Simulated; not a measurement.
# Si2Se2Zr2, PBE with spin-orbit coupling: a self-consistent calculation at fixed positions

Program: an electronic-structure code (development build), plane waves with its own PAW datasets. The cell is strained, with displaced atoms. It was generated, and needn't be a real material.

## Input

Lengths are in Å, energies in eV and positions fractional. Keys for the starting density, mixing and convergence are left out.

```yaml
crystal:
  lattice:
    - [3.559831, 0.011273, -0.139497]
    - [0.011273, 3.756036, 0.040142]
    - [-0.321797, 0.0926, 8.674707]
  atoms:
    - { symbol: Si, position: [0.002876, 0.95691, 0.004768] }
    - { symbol: Si, position: [0.596446, 0.47428, 0.997368] }
    - { symbol: Se, position: [0.534927, 0.042835, 0.623712] }
    - { symbol: Se, position: [0.033674, 0.494748, 0.38176] }
    - { symbol: Zr, position: [0.444954, 0.128061, 0.252013] }
    - { symbol: Zr, position: [0.000538, 0.548796, 0.724437] }
kpoints:
  mp_grid: { grid: [5, 5, 2], shift: [0.0, 0.0, 0.0] }
magnetization:
  noncollinear: true
  spin_orbit: true
scf:
  occupations: { method: fermi_dirac }
hamiltonian:
  pseudopotentials: { kind: paw_fr }
  xc: pbe
basis:
  ecutwfc: 420
```

## Result

- Free energy: -20583.7126 eV per cell, -3430.6188 eV per atom (its zero depends on the PAW datasets)
- Energy extrapolated to zero smearing: -20583.6790 eV per cell
- Valence electrons: 64
- k-points at the start of the run: 26
- Spin: spinor wavefunctions, with every site's spin moment under 0.01 μB

Electrons near each atom are the smooth valence density's integral over a sphere (radii in Å: Si 1.40, Se 1.40, Zr 1.40). The spheres may overlap, only waves up to 11 Å⁻¹ are summed, and the values aren't ionic charges.

| Atom | Electrons |
|---|---|
| Si 1 | 3.49 |
| Si 2 | 3.49 |
| Se 3 | 15.23 |
| Se 4 | 15.28 |
| Zr 5 | 10.20 |
| Zr 6 | 10.03 |

Long-wave Fourier components of the smooth valence density, as the integral over the cell of the density times exp(-iG·r), in electrons:

| h k l | d, Å | Re | Im |
|---|---|---|---|
| 0 0 1 | 8.654 | -16.9 | 0.19 |
| 0 0 2 | 4.327 | -10.3 | -2.49 |
| 0 1 0 | 3.755 | -2.39 | -6.65 |
| 1 0 0 | 3.552 | 0.68 | -1.41 |
| 0 1 1 | 3.473 | -3.58 | 7.22 |
| 0 1 -1 | 3.418 | 6.55 | -2.42 |
| 1 0 -1 | 3.378 | 4.76 | 3.77 |
| 1 0 1 | 3.201 | -6.55 | -2.43 |
| 0 0 3 | 2.885 | 18.4 | -0.23 |
| 0 1 2 | 2.867 | -1.36 | -16.7 |
| 1 0 -2 | 2.854 | -3.73 | -16.4 |
| 0 1 -2 | 2.806 | 2.24 | 21.3 |
| 1 0 2 | 2.648 | 5.10 | 19.7 |
| 1 1 0 | 2.590 | -26.1 | 9.87 |

This state isn't known to be the ground state.
